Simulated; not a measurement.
# Eu3Si2Al2, PBE: a self-consistent calculation at fixed positions

Program: an electronic-structure code (development build), plane waves with its own PAW datasets. The cell is a known structure type with other elements put in, then strained and with its atoms displaced. It was generated, and needn't be a real material.

## Input

Lengths are in Å, energies in eV and positions fractional. Keys for the starting density, mixing and convergence are left out.

```yaml
crystal:
  lattice:
    - [-0.036687, -0.028903, 4.871551]
    - [4.048338, -0.033182, -0.030354]
    - [1.965279, 9.395357, -2.506614]
  atoms:
    - { symbol: Eu, position: [0.008174, 0.531163, 0.995123] }
    - { symbol: Si, position: [0.360261, 0.61109, 0.736862] }
    - { symbol: Si, position: [0.628722, 0.358199, 0.279104] }
    - { symbol: Al, position: [0.448453, 0.055539, 0.872156] }
    - { symbol: Al, position: [0.57897, 0.959099, 0.117939] }
    - { symbol: Eu, position: [0.178909, 0.829611, 0.377303] }
    - { symbol: Eu, position: [0.815544, 0.145098, 0.619675] }
kpoints:
  mp_grid: { grid: [4, 5, 2], shift: [0.5, 0.5, 0.0] }
magnetization:
  spin_polarized: false
scf:
  occupations: { method: fermi_dirac }
  lower_state_search: "off"
hamiltonian:
  pseudopotentials: { kind: paw }
  xc: pbe
basis:
  ecutwfc: 420
```

## Result

- Free energy: -28628.9268 eV per cell, -4089.8467 eV per atom (its zero depends on the PAW datasets)
- Energy extrapolated to zero smearing: -28627.6000 eV per cell
- Valence electrons: 65
- k-points at the start of the run: 20
- Spin: not polarised

Electrons near each atom are the smooth valence density's integral over a sphere (radii in Å: Eu 1.40, Si 1.40, Al 1.40). The spheres may overlap, only waves up to 11 Å⁻¹ are summed, and the values aren't ionic charges.

| Atom | Electrons |
|---|---|
| Eu 1 | 14.67 |
| Si 2 | 3.29 |
| Si 3 | 3.20 |
| Al 4 | 2.37 |
| Al 5 | 2.24 |
| Eu 6 | 14.67 |
| Eu 7 | 14.67 |

Long-wave Fourier components of the smooth valence density, as its integral over the cell times exp(-iG·r), in electrons:

| h k l | d, Å | Re | Im |
|---|---|---|---|
| 0 0 1 | 9.396 | -4.28 | 0.43 |
| 1 0 -1 | 4.729 | 15.2 | -0.93 |
| 1 0 0 | 4.701 | 17.6 | -0.34 |
| 0 0 2 | 4.698 | 9.50 | 1.33 |
| 0 1 0 | 3.970 | 0.88 | 2.94 |
| 0 1 1 | 3.943 | -7.62 | 2.17 |
| 1 0 -2 | 3.868 | -6.85 | -0.69 |
| 1 0 1 | 3.823 | -7.59 | -0.84 |
| 0 1 -1 | 3.426 | -27.8 | 1.27 |
| 0 1 2 | 3.374 | -24.3 | -0.27 |
| 1 -1 -1 | 3.136 | 10.7 | -2.44 |
| 0 0 3 | 3.132 | 23.3 | 1.06 |
| 1 1 0 | 3.090 | 11.1 | 4.77 |
| 1 0 -3 | 2.993 | 29.1 | -1.45 |

This state isn't known to be the ground state.
